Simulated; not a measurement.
# Sb2Au2K4, r2SCAN: a self-consistent calculation at fixed positions

Program: an electronic-structure code (development build), plane waves with its own PAW datasets. The cell is a known structure type with other elements put in, then strained and with its atoms displaced. It was generated, and needn't be a real material.

## Input

Lengths are in Å, energies in eV and positions fractional. Keys for the starting density, mixing and convergence are left out.

```yaml
crystal:
  lattice:
    - [4.984844, 4.189549, 0.006353]
    - [5.108854, -4.341716, -0.053399]
    - [0.029615, -0.046153, -6.428021]
  atoms:
    - { symbol: Sb, position: [0.195504, 0.773456, 0.806466] }
    - { symbol: Sb, position: [0.790225, 0.183019, 0.299335] }
    - { symbol: Au, position: [0.536309, 0.515886, 0.988452] }
    - { symbol: Au, position: [0.477803, 0.501037, 0.439315] }
    - { symbol: K, position: [0.676143, 0.957503, 0.725144] }
    - { symbol: K, position: [0.339125, 0.032374, 0.274419] }
    - { symbol: K, position: [0.014853, 0.654547, 0.249104] }
    - { symbol: K, position: [0.078551, 0.302589, 0.773975] }
kpoints:
  mp_grid: { grid: [3, 3, 3], shift: [0.5, 0.5, 0.0] }
magnetization:
  spin_polarized: false
scf:
  occupations: { method: gaussian, width: 0.2016 }
  lower_state_search: "off"
hamiltonian:
  pseudopotentials: { kind: paw }
  xc: r2scan
basis:
  ecutwfc: 500
```

## Result

- Free energy: -45498.2188 eV per cell, -5687.2773 eV per atom (its zero depends on the PAW datasets)
- Energy extrapolated to zero smearing: -45498.2187 eV per cell
- Valence electrons: 104
- k-points at the start of the run: 14
- Spin: not polarised

Electrons near each atom are the smooth valence density's integral over a sphere (radii in Å: Sb 1.40, Au 1.40, K 1.40). The spheres may overlap, only waves up to 11 Å⁻¹ are summed, and the values aren't ionic charges.

| Atom | Electrons |
|---|---|
| Sb 1 | 13.09 |
| Sb 2 | 13.08 |
| Au 3 | 17.71 |
| Au 4 | 17.71 |
| K 5 | 7.84 |
| K 6 | 7.85 |
| K 7 | 7.85 |
| K 8 | 7.84 |

Long-wave Fourier components of the smooth valence density, as the integral over the cell of the density times exp(-iG·r), in electrons:

| h k l | d, Å | Re | Im |
|---|---|---|---|
| 0 1 0 | 6.610 | -18.7 | 2.40 |
| 0 0 1 | 6.427 | 0.58 | -5.38 |
| 1 0 0 | 6.420 | -18.9 | -2.12 |
| 1 1 0 | 5.045 | 37.0 | 2.90 |
| 0 1 1 | 4.647 | -16.9 | 11.0 |
| 0 1 -1 | 4.570 | 8.40 | 4.65 |
| 1 0 -1 | 4.553 | -9.65 | -7.55 |
| 1 0 1 | 4.532 | 12.8 | 2.82 |
| 1 -1 0 | 4.264 | 3.80 | 3.76 |
| 1 1 1 | 3.986 | 2.79 | -12.6 |
| 1 1 -1 | 3.951 | -0.09 | -0.99 |
| 1 -1 -1 | 3.576 | 10.4 | -7.05 |
| 1 -1 1 | 3.530 | -8.55 | -5.65 |
| 0 2 0 | 3.305 | 13.1 | -8.22 |

This state isn't known to be the ground state.
